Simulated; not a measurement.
# O4CdPrBi2, PBE: a self-consistent calculation at fixed positions

Program: an electronic-structure code (development build), plane waves with its own PAW datasets. The cell is a known structure type with other elements put in, then strained and with its atoms displaced. It was generated, and needn't be a real material.

## Input

Lengths are in Å, energies in eV and positions fractional. Keys for the starting density, mixing and convergence are left out.

```yaml
crystal:
  lattice:
    - [3.733842, -0.227738, 0.031757]
    - [-0.227738, 3.820812, 0.060183]
    - [0.076964, 0.145857, 9.316556]
  atoms:
    - { symbol: O, position: [0.495066, 0.005718, 0.833568] }
    - { symbol: O, position: [0.992396, 0.504604, 0.825725] }
    - { symbol: O, position: [0.446846, 0.97637, 0.157357] }
    - { symbol: O, position: [0.030883, 0.504211, 0.156419] }
    - { symbol: Cd, position: [0.973648, 0.986605, 0.488876] }
    - { symbol: Pr, position: [0.990754, 0.020957, 0.975813] }
    - { symbol: Bi, position: [0.554974, 0.50711, 0.73481] }
    - { symbol: Bi, position: [0.490196, 0.530152, 0.252809] }
kpoints:
  mp_grid: { grid: [5, 5, 2], shift: [0.5, 0.5, 0.5] }
magnetization:
  spin_polarized: false
scf:
  occupations: { method: fermi_dirac }
  lower_state_search: "off"
hamiltonian:
  pseudopotentials: { kind: paw }
  xc: pbe
basis:
  ecutwfc: 420
```

## Result

- Free energy: -42249.6270 eV per cell, -5281.2034 eV per atom (its zero depends on the PAW datasets)
- Energy extrapolated to zero smearing: -42249.3865 eV per cell
- Valence electrons: 87
- k-points at the start of the run: 25
- Spin: not polarised

Electrons near each atom are the smooth valence density's integral over a sphere (radii in Å: O 0.95, Cd 1.40, Pr 1.40, Bi 1.40). The spheres may overlap, only waves up to 11 Å⁻¹ are summed, and the values aren't ionic charges.

| Atom | Electrons |
|---|---|
| O 1 | 5.82 |
| O 2 | 5.91 |
| O 3 | 5.79 |
| O 4 | 5.80 |
| Cd 5 | 18.69 |
| Pr 6 | 10.59 |
| Bi 7 | 13.35 |
| Bi 8 | 13.30 |

Long-wave Fourier components of the smooth valence density, as its integral over the cell times exp(-iG·r), in electrons:

| h k l | d, Å | Re | Im |
|---|---|---|---|
| 0 0 1 | 9.312 | 3.02 | 0.85 |
| 0 0 2 | 4.656 | -6.84 | 2.35 |
| 0 1 0 | 3.798 | 3.48 | 3.38 |
| 1 0 0 | 3.713 | 3.98 | 3.03 |
| 0 1 1 | 3.558 | -4.39 | -1.99 |
| 0 1 -1 | 3.477 | -8.82 | -1.54 |
| 1 0 1 | 3.473 | -12.3 | -3.16 |
| 1 0 -1 | 3.426 | -1.18 | -4.18 |
| 0 0 3 | 3.104 | -23.6 | -2.21 |
| 0 1 2 | 2.992 | 35.2 | 3.35 |
| 1 0 2 | 2.931 | 30.4 | 5.37 |
| 0 1 -2 | 2.897 | 32.5 | -6.44 |
| 1 0 -2 | 2.876 | 33.9 | -2.79 |
| 1 -1 0 | 2.831 | 14.9 | 0.95 |

This state isn't known to be the ground state.
